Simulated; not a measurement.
# GeAg2S4Ba, PBEsol with spin-orbit coupling: a self-consistent calculation at fixed positions

Program: an electronic-structure code (development build), plane waves with its own PAW datasets. The cell matches entry 7209358 of the Crystallography Open Database, at 1.018 times its volume per atom.

## Input

Lengths are in Å, energies in eV and positions fractional. Keys for the starting density, mixing and convergence are left out.

```yaml
crystal:
  lattice:
    - [-3.434711, 3.434711, 4.032818]
    - [3.434711, -3.434711, 4.032818]
    - [3.434711, 3.434711, -4.032818]
  atoms:
    - { symbol: Ge, position: [0.5, 0.5, 0.0] }
    - { symbol: Ag, position: [0.75, 0.25, 0.5] }
    - { symbol: Ag, position: [0.25, 0.75, 0.5] }
    - { symbol: S, position: [0.5323, 0.5323, 0.3766] }
    - { symbol: S, position: [0.4677, 0.8443, 0.0] }
    - { symbol: S, position: [0.1557, 0.1557, 0.6234] }
    - { symbol: S, position: [0.8443, 0.4677, 0.0] }
    - { symbol: Ba, position: [0.0, 0.0, 0.0] }
kpoints:
  mp_grid: { grid: [4, 4, 4], shift: [0.0, 0.0, 0.0] }
magnetization:
  noncollinear: true
  spin_orbit: true
scf:
  occupations: { method: fermi_dirac }
hamiltonian:
  pseudopotentials: { kind: paw_fr }
  xc: pbesol
basis:
  ecutwfc: 420
```

## Result

- Free energy: -28715.8519 eV per cell, -3589.4815 eV per atom (its zero depends on the PAW datasets)
- Energy extrapolated to zero smearing: -28715.8506 eV per cell
- Valence electrons: 86
- k-points at the start of the run: 13
- Spin: spinor wavefunctions, with every site's spin moment under 0.01 μB

Electrons near each atom are the smooth valence density's integral over a sphere (radii in Å: Ge 1.40, Ag 1.40, S 1.32, Ba 1.40). The spheres may overlap, only waves up to 11 Å⁻¹ are summed, and the values aren't ionic charges.

| Atom | Electrons |
|---|---|
| Ge 1 | 13.40 |
| Ag 2 | 17.96 |
| Ag 3 | 17.96 |
| S 4 | 5.35 |
| S 5 | 5.35 |
| S 6 | 5.35 |
| S 7 | 5.35 |
| Ba 8 | 7.32 |

Long-wave Fourier components of the smooth valence density, as its integral over the cell times exp(-iG·r), in electrons:

| h k l | d, Å | Re | Im |
|---|---|---|---|
| 0 1 0 | 5.230 | -9.25 | 0.00 |
| 0 1 -1 | 5.230 | -9.25 | 0.00 |
| 1 0 0 | 5.230 | -9.25 | 0.00 |
| 1 0 -1 | 5.230 | -9.25 | 0.00 |
| 0 0 1 | 4.857 | -11.6 | 0.00 |
| 1 -1 0 | 4.857 | -11.6 | 0.00 |
| 1 1 -1 | 4.033 | -19.5 | 0.00 |
| 1 -1 1 | 3.435 | 32.9 | 0.00 |
| 1 -1 -1 | 3.435 | 32.9 | 0.00 |
| 0 2 -1 | 3.103 | 38.6 | 8.81 |
| 1 1 0 | 3.103 | 38.6 | -8.81 |
| 1 1 -2 | 3.103 | 38.6 | -8.81 |
| 2 0 -1 | 3.103 | 38.6 | 8.81 |
| 0 1 1 | 2.871 | -4.73 | 5.32 |

This state isn't known to be the ground state.
